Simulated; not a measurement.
# Ag2Co4, r2SCAN +U: a self-consistent calculation at fixed positions

Program: an electronic-structure code (development build), plane waves with its own PAW datasets. The cell is a known structure type with other elements put in, at an estimated volume. It was generated, and needn't be a real material.

## Input

Lengths are in Å, energies in eV and positions fractional. Keys for the starting density, mixing and convergence are left out.

```yaml
crystal:
  lattice:
    - [0.0, 3.5289, 3.5289]
    - [3.5289, 0.0, 3.5289]
    - [3.5289, 3.5289, 0.0]
  atoms:
    - { symbol: Ag, position: [0.0, 0.0, 0.0] }
    - { symbol: Ag, position: [0.25, 0.25, 0.25] }
    - { symbol: Co, position: [0.625, 0.625, 0.625] }
    - { symbol: Co, position: [0.125, 0.625, 0.625] }
    - { symbol: Co, position: [0.625, 0.625, 0.125] }
    - { symbol: Co, position: [0.625, 0.125, 0.625] }
kpoints:
  mp_grid: { grid: [5, 5, 5], shift: [0.0, 0.0, 0.0] }
magnetization:
  spin_polarized: false
scf:
  occupations: { method: fermi_dirac }
  lower_state_search: "off"
hamiltonian:
  pseudopotentials: { kind: paw }
  xc: r2scan
  hubbard:
    projectors: all-electron-ortho-atomic
    sites: [{ species: Ag, l: d, u_eff: 3.72 }]
basis:
  ecutwfc: 500
```

## Result

- Free energy: -35728.3124 eV per cell, -5954.7187 eV per atom (its zero depends on the PAW datasets)
- Energy extrapolated to zero smearing: -35728.0492 eV per cell
- Valence electrons: 106
- k-points at the start of the run: 10
- Spin: not polarised

Electrons near each atom are the smooth valence density's integral over a sphere (radii in Å: Ag 1.40, Co 1.39). The spheres may overlap, only waves up to 11 Å⁻¹ are summed, and the values aren't ionic charges.

| Atom | Electrons |
|---|---|
| Ag 1 | 17.93 |
| Ag 2 | 17.93 |
| Co 3 | 16.59 |
| Co 4 | 16.59 |
| Co 5 | 16.59 |
| Co 6 | 16.59 |

Eigenvalues of the Hubbard occupation matrices (for one spin):

- Ag 1 4d: 0.99 0.99 0.99 0.99 0.99
- Ag 2 4d: 0.99 0.99 0.99 0.99 0.99

Long-wave Fourier components of the smooth valence density, as its integral over the cell times exp(-iG·r), in electrons:

| h k l | d, Å | Re | Im |
|---|---|---|---|
| 0 0 1 | 4.075 | -5.11 | 5.11 |
| 0 1 0 | 4.075 | -5.11 | 5.11 |
| 1 0 0 | 4.075 | -5.11 | 5.11 |
| 1 1 1 | 4.075 | -5.11 | -5.11 |
| 0 1 -1 | 2.495 | 21.7 | 0.00 |
| 1 0 -1 | 2.495 | 21.7 | 0.00 |
| 1 1 2 | 2.495 | 21.7 | 0.00 |
| 1 2 1 | 2.495 | 21.7 | 0.00 |
| 1 -1 0 | 2.495 | 21.7 | 0.00 |
| 2 1 1 | 2.495 | 21.7 | 0.00 |
| 0 1 2 | 2.128 | 23.3 | 23.3 |
| 0 2 1 | 2.128 | 23.3 | 23.3 |
| 1 0 2 | 2.128 | 23.3 | 23.3 |
| 1 1 -1 | 2.128 | 23.3 | -23.3 |

This state isn't known to be the ground state.
